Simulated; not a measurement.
# SnS, r2SCAN: a self-consistent calculation at fixed positions

Program: an electronic-structure code (development build), plane waves with its own PAW datasets. The cell is a known structure type with other elements put in, then strained and with its atoms displaced. It was generated, and needn't be a real material.

## Input

Lengths are in Å, energies in eV and positions fractional. Keys for the starting density, mixing and convergence are left out.

```yaml
crystal:
  lattice:
    - [0.050791, 2.755018, 2.710166]
    - [2.946663, -0.116881, 2.877838]
    - [2.809644, 2.785671, 0.020138]
  atoms:
    - { symbol: Sn, position: [0.025189, 0.023846, 0.959466] }
    - { symbol: S, position: [0.495894, 0.48528, 0.484691] }
kpoints:
  mp_grid: { grid: [6, 5, 6], shift: [0.0, 0.5, 0.5] }
magnetization:
  spin_polarized: false
scf:
  occupations: { method: fermi_dirac }
  lower_state_search: "off"
hamiltonian:
  pseudopotentials: { kind: paw }
  xc: r2scan
basis:
  ecutwfc: 500
```

## Result

- Free energy: -6945.1115 eV per cell, -3472.5558 eV per atom (its zero depends on the PAW datasets)
- Energy extrapolated to zero smearing: -6945.1079 eV per cell
- Valence electrons: 20
- k-points at the start of the run: 90
- Spin: not polarised

Electrons near each atom are the smooth valence density's integral over a sphere (radii in Å: Sn 1.40, S 1.32). The spheres may overlap, only waves up to 11 Å⁻¹ are summed, and the values aren't ionic charges.

| Atom | Electrons |
|---|---|
| Sn 1 | 12.12 |
| S 2 | 5.35 |

Long-wave Fourier components of the smooth valence density, as the integral over the cell of the density times exp(-iG·r), in electrons:

| h k l | d, Å | Re | Im |
|---|---|---|---|
| 0 1 0 | 3.420 | 5.68 | -1.62 |
| 1 1 1 | 3.237 | 5.70 | -1.07 |
| 0 0 1 | 3.208 | 5.37 | 1.86 |
| 1 0 0 | 3.158 | 5.50 | -1.40 |
| 0 1 1 | 2.847 | 10.1 | 1.29 |
| 1 0 1 | 2.825 | 10.0 | 1.03 |
| 1 1 0 | 2.777 | 9.53 | -1.96 |
| 1 2 1 | 2.056 | 6.16 | -0.80 |
| 1 -1 0 | 2.034 | 6.20 | -0.11 |
| 0 1 -1 | 2.033 | 5.76 | -2.08 |
| 1 1 2 | 1.978 | 5.76 | 1.26 |
| 2 1 1 | 1.932 | 5.48 | -0.88 |
| 1 0 -1 | 1.926 | 5.17 | -2.03 |
| 0 2 1 | 1.766 | 4.08 | -0.30 |

This state isn't known to be the ground state.
